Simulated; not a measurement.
# LaO6N3Te, a composed functional: a self-consistent calculation at fixed positions

Program: an electronic-structure code (development build), plane waves with its own PAW datasets. The cell is a crystal's, with a point defect. It was generated, and needn't be a real material.

## Input

Lengths are in Å, energies in eV and positions fractional. Keys for the starting density, mixing and convergence are left out.

```yaml
crystal:
  lattice:
    - [5.897775, 3.372523, 1.423145]
    - [-5.943323, 3.388819, 1.563754]
    - [-0.008661, -6.801899, 1.58455]
  atoms:
    - { symbol: La, position: [0.265808, 0.269156, 0.271022] }
    - { symbol: O, position: [0.559908, 0.158144, 0.153324] }
    - { symbol: O, position: [0.152622, 0.560018, 0.150944] }
    - { symbol: O, position: [0.156581, 0.158034, 0.557941] }
    - { symbol: O, position: [0.608048, 0.861998, 0.863447] }
    - { symbol: O, position: [0.865614, 0.611627, 0.871549] }
    - { symbol: O, position: [0.843274, 0.846816, 0.591236] }
    - { symbol: "N", position: [0.428109, 0.882424, 0.881722] }
    - { symbol: "N", position: [0.88322, 0.423936, 0.895112] }
    - { symbol: "N", position: [0.890822, 0.887428, 0.430371] }
    - { symbol: Te, position: [0.431726, 0.706874, 0.113058] }
kpoints:
  mp_grid: { grid: [4, 4, 4], shift: [0.0, 0.0, 0.5] }
magnetization:
  spin_polarized: false
scf:
  occupations: { method: fermi_dirac }
  lower_state_search: "off"
hamiltonian:
  pseudopotentials: { kind: paw }
  xc: { exchange: { pbe: 0.63, rpw86: 0.37 }, correlation: pbe }
total_charge: -2
basis:
  ecutwfc: 420
```

## Result

- Free energy: -17820.1744 eV per cell, -1620.0159 eV per atom (its zero depends on the PAW datasets)
- Energy extrapolated to zero smearing: -17820.0893 eV per cell
- Valence electrons: 80
- k-points at the start of the run: 32
- Spin: not polarised

Electrons near each atom are the smooth valence density's integral over a sphere (radii in Å: La 1.40, O 0.95, N 1.02, Te 1.40). The spheres may overlap, only waves up to 11 Å⁻¹ are summed, and the values aren't ionic charges.

| Atom | Electrons |
|---|---|
| La 1 | 8.10 |
| O 2 | 5.69 |
| O 3 | 6.00 |
| O 4 | 5.77 |
| O 5 | 5.80 |
| O 6 | 5.69 |
| O 7 | 5.77 |
| N 8 | 5.27 |
| N 9 | 5.40 |
| N 10 | 5.40 |
| Te 11 | 14.41 |

Long-wave Fourier components of the smooth valence density, as its integral over the cell times exp(-iG·r), in electrons:

| h k l | d, Å | Re | Im |
|---|---|---|---|
| 1 -1 0 | 5.919 | 3.33 | 13.4 |
| 0 1 -1 | 5.896 | -6.11 | 7.33 |
| 1 0 -1 | 5.881 | -0.31 | -11.3 |
| 0 0 1 | 4.197 | 14.2 | -6.25 |
| 0 1 0 | 4.192 | 1.65 | 13.3 |
| 1 0 0 | 4.127 | -5.59 | -2.51 |
| 1 -1 -1 | 3.458 | -29.2 | 6.91 |
| 1 -2 1 | 3.416 | -2.43 | -4.33 |
| 2 -1 -1 | 3.407 | 0.46 | -6.07 |
| 1 1 -2 | 3.394 | -2.06 | 8.65 |
| 1 -1 1 | 3.391 | -16.6 | 7.97 |
| 1 1 -1 | 3.371 | -10.1 | -1.31 |
| 1 -2 0 | 2.986 | 22.1 | 3.88 |
| 1 0 -2 | 2.980 | 16.8 | -3.18 |

This state isn't known to be the ground state.
